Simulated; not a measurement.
# Pb2Tl4Hf2Se8H, r2SCAN: a self-consistent calculation at fixed positions

Program: an electronic-structure code (development build), plane waves with its own PAW datasets. The cell is a crystal's, with a point defect. It was generated, and needn't be a real material.

## Input

Lengths are in Å, energies in eV and positions fractional. Keys for the starting density, mixing and convergence are left out.

```yaml
crystal:
  lattice:
    - [-0.124529, 8.620747, 0.372702]
    - [7.919116, -4.427583, -0.329296]
    - [2.368751, -0.323422, -6.83843]
  atoms:
    - { symbol: Pb, position: [0.626227, 0.006944, 0.754237] }
    - { symbol: Pb, position: [0.376878, 0.001921, 0.245988] }
    - { symbol: Tl, position: [0.618811, 0.496103, 0.781004] }
    - { symbol: Tl, position: [0.128799, 0.496033, 0.741732] }
    - { symbol: Tl, position: [0.38331, 0.513993, 0.226253] }
    - { symbol: Tl, position: [0.867095, 0.496324, 0.269116] }
    - { symbol: Hf, position: [0.118467, 0.002182, 0.744297] }
    - { symbol: Hf, position: [0.878466, 0.994518, 0.249913] }
    - { symbol: Se, position: [0.191353, 0.192224, 0.999686] }
    - { symbol: Se, position: [0.002659, 0.799052, 0.515016] }
    - { symbol: Se, position: [0.793565, 0.804096, 0.011397] }
    - { symbol: Se, position: [0.995926, 0.196017, 0.503156] }
    - { symbol: Se, position: [0.446957, 0.219175, 0.520546] }
    - { symbol: Se, position: [0.22408, 0.785722, 0.960441] }
    - { symbol: Se, position: [0.54773, 0.776855, 0.477008] }
    - { symbol: Se, position: [0.772055, 0.217958, 0.023829] }
    - { symbol: H, position: [0.633828, 0.608101, 0.403887] }
kpoints:
  mp_grid: { grid: [3, 3, 3], shift: [0.0, 0.5, 0.0] }
magnetization:
  spin_polarized: false
scf:
  occupations: { method: fermi_dirac }
  lower_state_search: "off"
hamiltonian:
  pseudopotentials: { kind: paw }
  xc: r2scan
basis:
  ecutwfc: 500
```

## Result

- Free energy: -144995.6295 eV per cell, -8529.1547 eV per atom (its zero depends on the PAW datasets)
- Energy extrapolated to zero smearing: -144995.5711 eV per cell
- Valence electrons: 261
- k-points at the start of the run: 14
- Spin: not polarised

Electrons near each atom are the smooth valence density's integral over a sphere (radii in Å: Pb 1.40, Tl 1.40, Hf 1.40, Se 1.40, H 0.66). The spheres may overlap, only waves up to 11 Å⁻¹ are summed, and the values aren't ionic charges.

| Atom | Electrons |
|---|---|
| Pb 1 | 11.85 |
| Pb 2 | 11.84 |
| Tl 3 | 11.18 |
| Tl 4 | 11.17 |
| Tl 5 | 11.20 |
| Tl 6 | 11.16 |
| Hf 7 | 23.83 |
| Hf 8 | 23.76 |
| Se 9 | 15.12 |
| Se 10 | 15.14 |
| Se 11 | 15.12 |
| Se 12 | 15.15 |
| Se 13 | 15.03 |
| Se 14 | 15.08 |
| Se 15 | 15.00 |
| Se 16 | 15.07 |
| H 17 | 0.54 |

Long-wave Fourier components of the smooth valence density, as its integral over the cell times exp(-iG·r), in electrons:

| h k l | d, Å | Re | Im |
|---|---|---|---|
| 1 0 0 | 7.430 | 30.8 | 1.64 |
| 1 -1 0 | 7.423 | 34.1 | 0.38 |
| 0 1 0 | 7.377 | 57.2 | 0.83 |
| 0 0 1 | 6.776 | 0.62 | 1.30 |
| 0 1 1 | 6.154 | 1.39 | 0.28 |
| 1 -1 -1 | 5.760 | -28.8 | 3.68 |
| 1 0 1 | 5.275 | 31.3 | 3.82 |
| 1 0 -1 | 4.775 | -16.8 | -2.08 |
| 1 -1 1 | 4.485 | 12.5 | -0.64 |
| 1 -2 -1 | 4.337 | -21.0 | 4.09 |
| 0 1 -1 | 4.307 | -0.93 | -1.52 |
| 2 -1 0 | 4.297 | -5.32 | 0.65 |
| 1 1 0 | 4.271 | 19.6 | -2.09 |
| 1 -2 0 | 4.267 | 17.2 | -2.44 |

This state isn't known to be the ground state.
